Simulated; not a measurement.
# DySn2O6Cl, PBE: a self-consistent calculation at fixed positions

Program: an electronic-structure code (development build), plane waves with its own PAW datasets. The cell is a known structure type with other elements put in, then strained and with its atoms displaced. It was generated, and needn't be a real material.

## Input

Lengths are in Å, energies in eV and positions fractional. Keys for the starting density, mixing and convergence are left out.

```yaml
crystal:
  lattice:
    - [5.739826, 0.022477, -0.086956]
    - [-2.850447, 5.072152, 0.068536]
    - [-0.122022, 0.040603, 7.427754]
  atoms:
    - { symbol: Dy, position: [0.011606, 2.5e-05, 0.003517] }
    - { symbol: Sn, position: [0.32973, 0.664596, 0.995934] }
    - { symbol: Sn, position: [0.668946, 0.335119, 0.001087] }
    - { symbol: O, position: [0.99948, 0.637885, 0.132117] }
    - { symbol: O, position: [0.368121, 0.353914, 0.132882] }
    - { symbol: O, position: [0.641592, 0.002885, 0.130996] }
    - { symbol: O, position: [0.351139, 0.997413, 0.872771] }
    - { symbol: O, position: [0.641037, 0.622694, 0.871228] }
    - { symbol: O, position: [0.988173, 0.357812, 0.866732] }
    - { symbol: Cl, position: [0.008237, 0.005352, 0.497483] }
kpoints:
  mp_grid: { grid: [4, 4, 3], shift: [0.5, 0.5, 0.5] }
magnetization:
  spin_polarized: false
scf:
  occupations: { method: fermi_dirac }
  lower_state_search: "off"
hamiltonian:
  pseudopotentials: { kind: paw }
  xc: pbe
basis:
  ecutwfc: 420
```

## Result

- Free energy: -27133.4074 eV per cell, -2713.3407 eV per atom (its zero depends on the PAW datasets)
- Energy extrapolated to zero smearing: -27132.9678 eV per cell
- Valence electrons: 91
- k-points at the start of the run: 24
- Spin: not polarised

Electrons near each atom are the smooth valence density's integral over a sphere (radii in Å: Dy 1.40, Sn 1.40, O 0.95, Cl 1.28). The spheres may overlap, only waves up to 11 Å⁻¹ are summed, and the values aren't ionic charges.

| Atom | Electrons |
|---|---|
| Dy 1 | 17.93 |
| Sn 2 | 12.47 |
| Sn 3 | 12.76 |
| O 4 | 5.65 |
| O 5 | 5.64 |
| O 6 | 5.61 |
| O 7 | 5.65 |
| O 8 | 5.66 |
| O 9 | 5.64 |
| Cl 10 | 5.91 |

Long-wave Fourier components of the smooth valence density, as its integral over the cell times exp(-iG·r), in electrons:

| h k l | d, Å | Re | Im |
|---|---|---|---|
| 0 0 1 | 7.425 | 59.8 | -0.44 |
| 0 1 0 | 5.083 | 7.28 | -0.85 |
| 1 0 0 | 5.014 | 8.18 | -1.02 |
| 1 -1 0 | 4.980 | 7.38 | -2.80 |
| 0 1 1 | 4.215 | -2.11 | -1.08 |
| 1 -1 -1 | 4.199 | -1.87 | -1.54 |
| 1 0 -1 | 4.199 | -1.63 | -0.52 |
| 0 1 -1 | 4.174 | -1.78 | 0.73 |
| 1 0 1 | 4.113 | -1.24 | -0.63 |
| 1 -1 1 | 4.075 | -1.95 | -2.65 |
| 0 0 2 | 3.712 | 35.4 | -0.12 |
| 1 -1 -2 | 3.024 | 8.17 | -0.55 |
| 1 0 -2 | 3.016 | 7.66 | -0.88 |
| 0 1 2 | 3.013 | 7.94 | -0.88 |

This state isn't known to be the ground state.
